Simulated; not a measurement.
# ZnSbY, r2SCAN: a self-consistent calculation at fixed positions

Program: an electronic-structure code (development build), plane waves with its own PAW datasets. The cell is a known structure type with other elements put in, then strained and with its atoms displaced. It was generated, and needn't be a real material.

## Input

Lengths are in Å, energies in eV and positions fractional. Keys for the starting density, mixing and convergence are left out.

```yaml
crystal:
  lattice:
    - [0.034979, 2.881326, 3.099295]
    - [3.161963, 0.031087, 3.103188]
    - [3.238923, 2.962179, -0.045873]
  atoms:
    - { symbol: Zn, position: [0.535973, 0.507355, 0.488278] }
    - { symbol: Sb, position: [0.040423, 0.009079, 0.999437] }
    - { symbol: "Y", position: [0.248946, 0.230493, 0.279285] }
kpoints:
  mp_grid: { grid: [5, 5, 5], shift: [0.5, 0.5, 0.5] }
magnetization:
  spin_polarized: false
scf:
  occupations: { method: fermi_dirac }
  lower_state_search: "off"
hamiltonian:
  pseudopotentials: { kind: paw }
  xc: r2scan
basis:
  ecutwfc: 500
```

## Result

- Free energy: -13682.7624 eV per cell, -4560.9208 eV per atom (its zero depends on the PAW datasets)
- Energy extrapolated to zero smearing: -13682.7498 eV per cell
- Valence electrons: 38
- k-points at the start of the run: 63
- Spin: not polarised

Electrons near each atom are the smooth valence density's integral over a sphere (radii in Å: Zn 1.40, Sb 1.40, Y 1.40). The spheres may overlap, only waves up to 11 Å⁻¹ are summed, and the values aren't ionic charges.

| Atom | Electrons |
|---|---|
| Zn 1 | 11.58 |
| Sb 2 | 13.63 |
| Y 3 | 9.59 |

Long-wave Fourier components of the smooth valence density, as its integral over the cell times exp(-iG·r), in electrons:

| h k l | d, Å | Re | Im |
|---|---|---|---|
| 0 0 1 | 3.617 | -0.16 | -6.98 |
| 1 1 1 | 3.546 | 0.99 | 5.06 |
| 0 1 0 | 3.498 | 1.68 | -6.32 |
| 1 0 0 | 3.488 | 0.87 | -6.67 |
| 0 1 1 | 3.181 | 12.4 | 0.09 |
| 1 1 0 | 3.124 | 11.6 | -5.92 |
| 1 0 1 | 2.905 | 11.6 | -2.52 |
| 1 0 -1 | 2.243 | 16.5 | -3.13 |
| 1 2 1 | 2.215 | 16.2 | -3.82 |
| 1 1 2 | 2.185 | 16.2 | -3.57 |
| 0 1 -1 | 2.144 | 16.1 | -0.23 |
| 2 1 1 | 2.110 | 14.5 | -6.23 |
| 1 -1 0 | 2.107 | 15.8 | -2.78 |
| 0 1 2 | 1.929 | -0.02 | 1.62 |

This state isn't known to be the ground state.
